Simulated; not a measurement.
# Sn8Pb2, PBEsol: a self-consistent calculation at fixed positions

Program: an electronic-structure code (development build), plane waves with its own PAW datasets. The cell is a known structure type with other elements put in, at an estimated volume. It was generated, and needn't be a real material.

## Input

Lengths are in Å, energies in eV and positions fractional. Keys for the starting density, mixing and convergence are left out.

```yaml
crystal:
  lattice:
    - [-6.709133, 0.0, 0.0]
    - [0.0, -6.739548, 0.0]
    - [0.0, 3.369774, 5.968161]
  atoms:
    - { symbol: Sn, position: [0.827, 0.798, 0.25] }
    - { symbol: Sn, position: [0.173, 0.452, 0.25] }
    - { symbol: Sn, position: [0.673, 0.298, 0.25] }
    - { symbol: Sn, position: [0.327, 0.952, 0.25] }
    - { symbol: Pb, position: [0.0, 0.0, 0.0] }
    - { symbol: Pb, position: [0.5, 0.5, 0.0] }
    - { symbol: Sn, position: [0.673, 0.702, 0.75] }
    - { symbol: Sn, position: [0.327, 0.048, 0.75] }
    - { symbol: Sn, position: [0.827, 0.202, 0.75] }
    - { symbol: Sn, position: [0.173, 0.548, 0.75] }
kpoints:
  mp_grid: { grid: [3, 3, 3], shift: [0.0, 0.0, 0.5] }
magnetization:
  spin_polarized: false
scf:
  occupations: { method: cold, width: 0.0771 }
  lower_state_search: "off"
hamiltonian:
  pseudopotentials: { kind: paw }
  xc: pbesol
basis:
  ecutwfc: 420
```

## Result

- Free energy: -71104.4916 eV per cell, -7110.4492 eV per atom (its zero depends on the PAW datasets)
- Energy extrapolated to zero smearing: -71104.4912 eV per cell
- Valence electrons: 140
- k-points at the start of the run: 8
- Spin: not polarised

Electrons near each atom are the smooth valence density's integral over a sphere (radii in Å: Sn 1.40, Pb 1.40). The spheres may overlap, only waves up to 11 Å⁻¹ are summed, and the values aren't ionic charges.

| Atom | Electrons |
|---|---|
| Sn 1 | 12.20 |
| Sn 2 | 12.20 |
| Sn 3 | 12.20 |
| Sn 4 | 12.20 |
| Pb 5 | 12.36 |
| Pb 6 | 12.36 |
| Sn 7 | 12.20 |
| Sn 8 | 12.20 |
| Sn 9 | 12.20 |
| Sn 10 | 12.20 |

Long-wave Fourier components of the smooth valence density, as its integral over the cell times exp(-iG·r), in electrons:

| h k l | d, Å | Re | Im |
|---|---|---|---|
| 0 0 1 | 5.968 | 23.3 | 0.00 |
| 1 1 0 | 4.417 | 7.41 | 0.00 |
| 1 1 -1 | 4.417 | 7.41 | 0.00 |
| 1 -1 0 | 4.417 | 7.41 | 0.00 |
| 1 -1 1 | 4.417 | 7.41 | 0.00 |
| 0 2 -1 | 3.370 | -23.7 | 0.00 |
| 2 0 0 | 3.355 | -23.6 | 0.00 |
| 1 1 1 | 3.051 | 25.3 | 0.00 |
| 1 1 -2 | 3.051 | 25.3 | 0.00 |
| 1 -1 2 | 3.051 | 25.3 | 0.00 |
| 1 -1 -1 | 3.051 | 25.3 | 0.00 |
| 0 0 2 | 2.984 | -49.6 | 0.00 |
| 0 2 0 | 2.934 | 14.6 | 0.00 |
| 0 2 -2 | 2.934 | 14.6 | 0.00 |

This state isn't known to be the ground state.
